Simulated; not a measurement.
# Er4S8Tl4, PBE: a self-consistent calculation at fixed positions

Program: an electronic-structure code (development build), plane waves with its own PAW datasets. The cell is strained, with displaced atoms. It was generated, and needn't be a real material.

## Input

Lengths are in Å, energies in eV and positions fractional. Keys for the starting density, mixing and convergence are left out.

```yaml
crystal:
  lattice:
    - [3.947201, 6.824501, -0.000947]
    - [-3.947598, 6.82473, -0.006796]
    - [0.0054, 4.545513, 7.458993]
  atoms:
    - { symbol: Er, position: [0.027845, 0.029599, 0.953039] }
    - { symbol: Er, position: [0.969633, 0.591078, 0.976102] }
    - { symbol: Er, position: [0.456489, 0.013408, 0.996609] }
    - { symbol: Er, position: [0.513814, 0.480526, 0.04391] }
    - { symbol: S, position: [0.224275, 0.223494, 0.803193] }
    - { symbol: S, position: [0.242546, 0.700111, 0.829971] }
    - { symbol: S, position: [0.776994, 0.234084, 0.769325] }
    - { symbol: S, position: [0.702911, 0.764219, 0.804943] }
    - { symbol: S, position: [0.301066, 0.267132, 0.206134] }
    - { symbol: S, position: [0.31622, 0.755052, 0.183312] }
    - { symbol: S, position: [0.739467, 0.328653, 0.20331] }
    - { symbol: S, position: [0.727059, 0.816702, 0.240931] }
    - { symbol: Tl, position: [0.047193, 0.001629, 0.433299] }
    - { symbol: Tl, position: [0.046236, 0.489552, 0.46688] }
    - { symbol: Tl, position: [0.534414, 0.960201, 0.501563] }
    - { symbol: Tl, position: [0.49619, 0.548928, 0.495206] }
kpoints:
  mp_grid: { grid: [3, 3, 3], shift: [0.5, 0.0, 0.0] }
magnetization:
  spin_polarized: false
scf:
  occupations: { method: fermi_dirac }
  lower_state_search: "off"
hamiltonian:
  pseudopotentials: { kind: paw }
  xc: pbe
basis:
  ecutwfc: 420
```

## Result

- Free energy: -101352.9560 eV per cell, -6334.5598 eV per atom (its zero depends on the PAW datasets)
- Energy extrapolated to zero smearing: -101351.8376 eV per cell
- Valence electrons: 188
- k-points at the start of the run: 14
- Spin: not polarised

Electrons near each atom are the smooth valence density's integral over a sphere (radii in Å: Er 1.40, S 1.32, Tl 1.40). The spheres may overlap, only waves up to 11 Å⁻¹ are summed, and the values aren't ionic charges.

| Atom | Electrons |
|---|---|
| Er 1 | 20.19 |
| Er 2 | 20.10 |
| Er 3 | 20.18 |
| Er 4 | 20.34 |
| S 5 | 5.54 |
| S 6 | 5.48 |
| S 7 | 5.25 |
| S 8 | 5.38 |
| S 9 | 5.36 |
| S 10 | 5.54 |
| S 11 | 5.44 |
| S 12 | 5.32 |
| Tl 13 | 11.17 |
| Tl 14 | 11.17 |
| Tl 15 | 11.24 |
| Tl 16 | 11.18 |

Long-wave Fourier components of the smooth valence density, as its integral over the cell times exp(-iG·r), in electrons:

| h k l | d, Å | Re | Im |
|---|---|---|---|
| 0 0 1 | 7.462 | 46.3 | -3.76 |
| 0 1 0 | 6.540 | 2.56 | 8.19 |
| 1 0 0 | 6.535 | -4.93 | -7.15 |
| 1 1 1 | 6.526 | 2.84 | -4.22 |
| 1 0 1 | 5.834 | -0.18 | 9.33 |
| 1 1 0 | 5.830 | -0.40 | -8.77 |
| 0 1 1 | 5.828 | 2.13 | 7.29 |
| 0 1 -1 | 4.334 | 2.69 | -7.75 |
| 1 0 -1 | 4.328 | 0.40 | -13.1 |
| 1 1 2 | 4.325 | -2.90 | -8.49 |
| 1 -1 0 | 3.947 | 6.14 | -9.47 |
| 1 2 1 | 3.942 | -5.75 | -19.3 |
| 2 1 1 | 3.942 | -1.60 | 9.52 |
| 1 0 2 | 3.746 | 2.45 | 24.8 |

This state isn't known to be the ground state.
